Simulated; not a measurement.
# Mo4Se8Ga, LDA: a self-consistent calculation at fixed positions

Program: an electronic-structure code (development build), plane waves with its own PAW datasets. The cell is a slab in vacuum. It was generated, and needn't be a real material.

## Input

Lengths are in Å, energies in eV and positions fractional. Keys for the starting density, mixing and convergence are left out.

```yaml
crystal:
  lattice:
    - [7.231834, 0.0, 0.0]
    - [3.497616, -6.221723, 0.0]
    - [0.0, 0.0, 21.62554342]
  atoms:
    - { symbol: Mo, position: [0.450417, 0.420036, 0.39372187] }
    - { symbol: Mo, position: [0.434084, 0.842954, 0.39305371] }
    - { symbol: Mo, position: [0.828219, 0.466315, 0.39468262] }
    - { symbol: Mo, position: [0.561463, 0.565622, 0.50488749] }
    - { symbol: Se, position: [0.750275, 0.732555, 0.45614221] }
    - { symbol: Se, position: [0.741017, 0.214914, 0.46889724] }
    - { symbol: Se, position: [0.219318, 0.745633, 0.45802816] }
    - { symbol: Se, position: [0.888638, 0.888135, 0.58661261] }
    - { symbol: Se, position: [0.439467, 0.381966, 0.60380031] }
    - { symbol: Se, position: [0.415148, 0.851766, 0.60112101] }
    - { symbol: Se, position: [0.895162, 0.396896, 0.60694629] }
    - { symbol: Se, position: [0.234518, 0.22897, 0.4429842] }
    - { symbol: Ga, position: [0.251629, 0.224442, 0.56538706] }
kpoints:
  mp_grid: { grid: [3, 3, 1], shift: [0.0, 0.0, 0.0] }
magnetization:
  spin_polarized: false
scf:
  occupations: { method: fermi_dirac }
  lower_state_search: "off"
hamiltonian:
  pseudopotentials: { kind: paw }
  xc: lda
efield:
  axis: 3
  dipole_correction: true
  amplitude: -0.196
basis:
  ecutwfc: 420
```

## Result

- Free energy: -66136.6143 eV per cell, -5087.4319 eV per atom (its zero depends on the PAW datasets)
- Energy extrapolated to zero smearing: -66136.3476 eV per cell
- Valence electrons: 197
- k-points at the start of the run: 5
- Spin: not polarised

Electrons near each atom are the smooth valence density's integral over a sphere (radii in Å: Mo 1.40, Se 1.40, Ga 1.40). The spheres may overlap, only waves up to 11 Å⁻¹ are summed, and the values aren't ionic charges.

| Atom | Electrons |
|---|---|
| Mo 1 | 12.51 |
| Mo 2 | 12.62 |
| Mo 3 | 12.76 |
| Mo 4 | 12.82 |
| Se 5 | 15.55 |
| Se 6 | 15.18 |
| Se 7 | 15.24 |
| Se 8 | 14.51 |
| Se 9 | 14.84 |
| Se 10 | 14.81 |
| Se 11 | 14.75 |
| Se 12 | 15.03 |
| Ga 13 | 12.17 |

Long-wave Fourier components of the smooth valence density, as the integral over the cell of the density times exp(-iG·r), in electrons:

| h k l | d, Å | Re | Im |
|---|---|---|---|
| 0 0 1 | 21.625 | -170 | 0.16 |
| 0 0 2 | 10.813 | 103 | 2.03 |
| 0 0 3 | 7.208 | -23.0 | -8.36 |
| 1 0 0 | 6.304 | -28.0 | 0.81 |
| 0 1 0 | 6.222 | -24.1 | -1.96 |
| 1 1 0 | 6.201 | 2.77 | -23.7 |
| 1 0 1 | 6.052 | 24.2 | 5.19 |
| 1 0 -1 | 6.052 | 22.0 | -7.44 |
| 0 1 1 | 5.979 | 24.6 | 7.54 |
| 0 1 -1 | 5.979 | 14.3 | -5.33 |
| 1 1 1 | 5.960 | -9.24 | 17.0 |
| 1 1 -1 | 5.960 | 2.96 | 20.9 |
| 1 0 2 | 5.446 | -13.2 | -7.01 |
| 1 0 -2 | 5.446 | -9.09 | 11.5 |

This state isn't known to be the ground state.
